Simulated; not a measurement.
# S2Si2Fe2, r2SCAN0: a self-consistent calculation at fixed positions

Program: an electronic-structure code (development build), plane waves with its own PAW datasets. The cell is a known structure type with other elements put in, at an estimated volume. It was generated, and needn't be a real material.

## Input

Lengths are in Å, energies in eV and positions fractional. Keys for the starting density, mixing and convergence are left out.

```yaml
crystal:
  lattice:
    - [3.3983728, 0.0, 0.0]
    - [0.0, 3.3983728, 0.0]
    - [0.0, 0.0, 7.72401027]
  atoms:
    - { symbol: S, position: [0.0, 0.5, 0.622] }
    - { symbol: S, position: [0.5, 0.0, 0.378] }
    - { symbol: Si, position: [0.0, 0.0, 0.0] }
    - { symbol: Si, position: [0.5, 0.5, 0.0] }
    - { symbol: Fe, position: [0.0, 0.5, 0.2725], spin: 4.0 }
    - { symbol: Fe, position: [0.5, 0.0, 0.7275], spin: -4.0 }
kpoints:
  mp_grid: { grid: [5, 5, 3], shift: [0, 0, 0] }
magnetization:
  spin_polarized: true
scf:
  occupations: { method: gaussian, width: 0.0287 }
hamiltonian:
  pseudopotentials: { kind: paw }
  xc: r2scan0
basis:
  ecutwfc: 500
```

## Result

- Free energy: -12056.1246 eV per cell, -2009.3541 eV per atom (its zero depends on the PAW datasets)
- Energy extrapolated to zero smearing: -12056.1246 eV per cell
- Valence electrons: 52
- k-points at the start of the run: 12
- Spin: collinear
- Total spin moment of the cell: about -7.8 μB

Electrons near each atom are the smooth valence density's integral over a sphere (radii in Å: S 1.32, Si 1.40, Fe 1.40). The spheres may overlap, only waves up to 11 Å⁻¹ are summed, and the values aren't ionic charges. The spin moments are the program's own, from other spheres that don't overlap.

| Atom | Electrons | Spin moment, μB |
|---|---|---|
| S 1 | 5.41 | -0.21 |
| S 2 | 5.41 | -0.20 |
| Si 3 | 3.68 | -0.05 |
| Si 4 | 3.68 | -0.05 |
| Fe 5 | 15.21 | -3.66 |
| Fe 6 | 15.21 | -3.66 |

Long-wave Fourier components of the smooth valence density, as its integral over the cell times exp(-iG·r), in electrons:

| h k l | d, Å | Re | Im |
|---|---|---|---|
| 0 0 1 | 7.724 | -5.31 | 0.00 |
| 0 0 2 | 3.862 | -20.4 | 0.00 |
| 0 1 1 | 3.111 | 0.00 | 18.9 |
| 0 1 -1 | 3.111 | 0.00 | -18.9 |
| 1 0 1 | 3.111 | 0.00 | -18.9 |
| 1 0 -1 | 3.111 | 0.00 | 18.9 |
| 0 0 3 | 2.575 | 12.2 | 0.00 |
| 0 1 2 | 2.551 | 0.00 | -1.80 |
| 0 1 -2 | 2.551 | 0.00 | 1.80 |
| 1 0 2 | 2.551 | 0.00 | 1.80 |
| 1 0 -2 | 2.551 | 0.00 | -1.80 |
| 1 1 0 | 2.403 | -22.1 | 0.00 |
| 1 -1 0 | 2.403 | -22.1 | 0.00 |
| 1 1 1 | 2.295 | 5.15 | 0.04 |

This state isn't known to be the ground state. A hybrid can settle in a wrong state on a partly filled d or f shell, so these values are doubtful.
